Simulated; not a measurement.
# Cl4Se4Hg6, a composed functional: a self-consistent calculation at fixed positions

Program: an electronic-structure code (development build), plane waves with its own PAW datasets. The cell is a known structure type with other elements put in, then strained and with its atoms displaced. It was generated, and needn't be a real material.

## Input

Lengths are in Å, energies in eV and positions fractional. Keys for the starting density, mixing and convergence are left out.

```yaml
crystal:
  lattice:
    - [-4.467512, 4.588617, 4.728338]
    - [4.523592, -4.476602, 4.672403]
    - [4.411985, 4.421075, -4.616323]
  atoms:
    - { symbol: Cl, position: [0.055025, 0.046548, 0.065166] }
    - { symbol: Cl, position: [0.491479, 0.995129, 0.442633] }
    - { symbol: Cl, position: [0.435881, 0.501065, 0.009343] }
    - { symbol: Cl, position: [0.00759, 0.457589, 0.512417] }
    - { symbol: Se, position: [0.563919, 0.582655, 0.579994] }
    - { symbol: Se, position: [0.500567, 0.99484, 0.935781] }
    - { symbol: Se, position: [0.944148, 0.495026, 0.995039] }
    - { symbol: Se, position: [0.996197, 0.938999, 0.485642] }
    - { symbol: Hg, position: [0.245787, 0.559939, 0.312961] }
    - { symbol: Hg, position: [0.748032, 0.92914, 0.182356] }
    - { symbol: Hg, position: [0.285602, 0.258457, 0.558643] }
    - { symbol: Hg, position: [0.186907, 0.757345, 0.938162] }
    - { symbol: Hg, position: [0.574202, 0.315747, 0.249957] }
    - { symbol: Hg, position: [0.934181, 0.207335, 0.760886] }
kpoints:
  mp_grid: { grid: [3, 3, 3], shift: [0.5, 0.0, 0.0] }
magnetization:
  spin_polarized: false
scf:
  occupations: { method: fermi_dirac, width: 0.0108 }
  lower_state_search: "off"
hamiltonian:
  pseudopotentials: { kind: paw }
  xc: { exchange: { pbe: 0.84, rpbe: 0.16 }, correlation: pbesol }
basis:
  ecutwfc: 420
```

## Result

- Free energy: -109234.0964 eV per cell, -7802.4355 eV per atom (its zero depends on the PAW datasets)
- Energy extrapolated to zero smearing: -109234.0964 eV per cell
- Valence electrons: 212
- k-points at the start of the run: 14
- Spin: not polarised

Electrons near each atom are the smooth valence density's integral over a sphere (radii in Å: Cl 1.28, Se 1.40, Hg 1.40). The spheres may overlap, only waves up to 11 Å⁻¹ are summed, and the values aren't ionic charges.

| Atom | Electrons |
|---|---|
| Cl 1 | 6.17 |
| Cl 2 | 6.16 |
| Cl 3 | 6.17 |
| Cl 4 | 6.17 |
| Se 5 | 14.86 |
| Se 6 | 14.96 |
| Se 7 | 15.13 |
| Se 8 | 14.98 |
| Hg 9 | 18.54 |
| Hg 10 | 18.58 |
| Hg 11 | 18.46 |
| Hg 12 | 18.47 |
| Hg 13 | 18.48 |
| Hg 14 | 18.59 |

Long-wave Fourier components of the smooth valence density, as its integral over the cell times exp(-iG·r), in electrons:

| h k l | d, Å | Re | Im |
|---|---|---|---|
| 1 0 0 | 6.584 | 3.89 | -12.7 |
| 0 1 0 | 6.516 | -2.19 | -9.77 |
| 1 0 -1 | 6.435 | -1.45 | -9.05 |
| 0 1 -1 | 6.425 | 0.98 | 14.8 |
| 1 -1 0 | 6.383 | -2.06 | 18.1 |
| 0 0 1 | 6.304 | 2.09 | -12.1 |
| 1 1 -1 | 4.699 | -51.9 | 3.83 |
| 1 -1 1 | 4.504 | -54.7 | -5.34 |
| 1 -1 -1 | 4.467 | -49.2 | 0.32 |
| 1 1 0 | 3.815 | 12.6 | 21.7 |
| 2 0 -1 | 3.800 | 20.1 | -23.7 |
| 0 2 -1 | 3.769 | -14.6 | 32.4 |
| 2 -1 0 | 3.735 | -13.1 | 21.4 |
| 1 1 -2 | 3.721 | -16.5 | -25.7 |

This state isn't known to be the ground state.
